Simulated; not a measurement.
# Ho2N2, r2SCAN +U: a self-consistent calculation at fixed positions

Program: an electronic-structure code (development build), plane waves with its own PAW datasets. The cell is a known structure type with other elements put in, at an estimated volume. It was generated, and needn't be a real material.

## Input

Lengths are in Å, energies in eV and positions fractional. Keys for the starting density, mixing and convergence are left out.

```yaml
crystal:
  lattice:
    - [4.72860598, 2.36430299, 2.36430299]
    - [2.36430299, 4.72860598, 2.36430299]
    - [2.36430299, 2.36430299, 4.72860598]
  atoms:
    - { symbol: Ho, position: [0.0, 0.0, 0.0], spin: 4.0 }
    - { symbol: Ho, position: [0.5, 0.5, 0.5], spin: 4.0 }
    - { symbol: "N", position: [0.25, 0.25, 0.25] }
    - { symbol: "N", position: [0.75, 0.75, 0.75] }
kpoints:
  mp_grid: { grid: [6, 6, 6], shift: [0.0, 0.0, 0.0] }
magnetization:
  spin_polarized: true
scf:
  occupations: { method: fermi_dirac }
hamiltonian:
  pseudopotentials: { kind: paw }
  xc: r2scan
  hubbard:
    projectors: all-electron-ortho-atomic
    sites: [{ species: Ho, l: f, u_eff: 2.11 }]
basis:
  ecutwfc: 500
```

## Result

- Free energy: -23440.9652 eV per cell, -5860.2413 eV per atom (its zero depends on the PAW datasets)
- Energy extrapolated to zero smearing: -23440.9630 eV per cell
- Valence electrons: 52
- k-points at the start of the run: 112 (the crystal's symmetry wasn't imposed)
- Spin: collinear
- Total spin moment of the cell: about 8.0 μB

Electrons near each atom are the smooth valence density's integral over a sphere (radii in Å: Ho 1.40, N 1.02). The spheres may overlap, only waves up to 11 Å⁻¹ are summed, and the values aren't ionic charges. The spin moments are the program's own, from other spheres that don't overlap.

| Atom | Electrons | Spin moment, μB |
|---|---|---|
| Ho 1 | 19.13 | 3.97 |
| Ho 2 | 19.13 | 3.97 |
| N 3 | 4.98 | -0.05 |
| N 4 | 4.98 | -0.05 |

Long-wave Fourier components of the smooth valence density, as its integral over the cell times exp(-iG·r), in electrons:

| h k l | d, Å | Re | Im |
|---|---|---|---|
| 0 1 1 | 2.730 | 18.6 | 0.00 |
| 1 1 0 | 2.730 | 18.6 | 0.00 |
| 2 2 2 | 2.730 | 18.6 | 0.00 |
| 1 0 1 | 2.730 | 18.6 | 0.00 |
| 1 1 2 | 2.364 | 27.8 | 0.00 |
| 1 2 1 | 2.364 | 27.8 | 0.00 |
| 2 1 1 | 2.364 | 27.8 | 0.00 |
| 2 3 3 | 1.672 | 17.0 | 0.00 |
| 1 0 -1 | 1.672 | 17.0 | 0.00 |
| 3 3 2 | 1.672 | 17.0 | 0.00 |
| 0 1 -1 | 1.672 | 17.0 | 0.00 |
| 1 -1 0 | 1.672 | 17.0 | 0.00 |
| 3 2 3 | 1.672 | 17.0 | 0.00 |
| 1 2 3 | 1.426 | 9.01 | 0.00 |

This state isn't known to be the ground state. An open f shell has many self-consistent states, and a run often ends in a higher one.
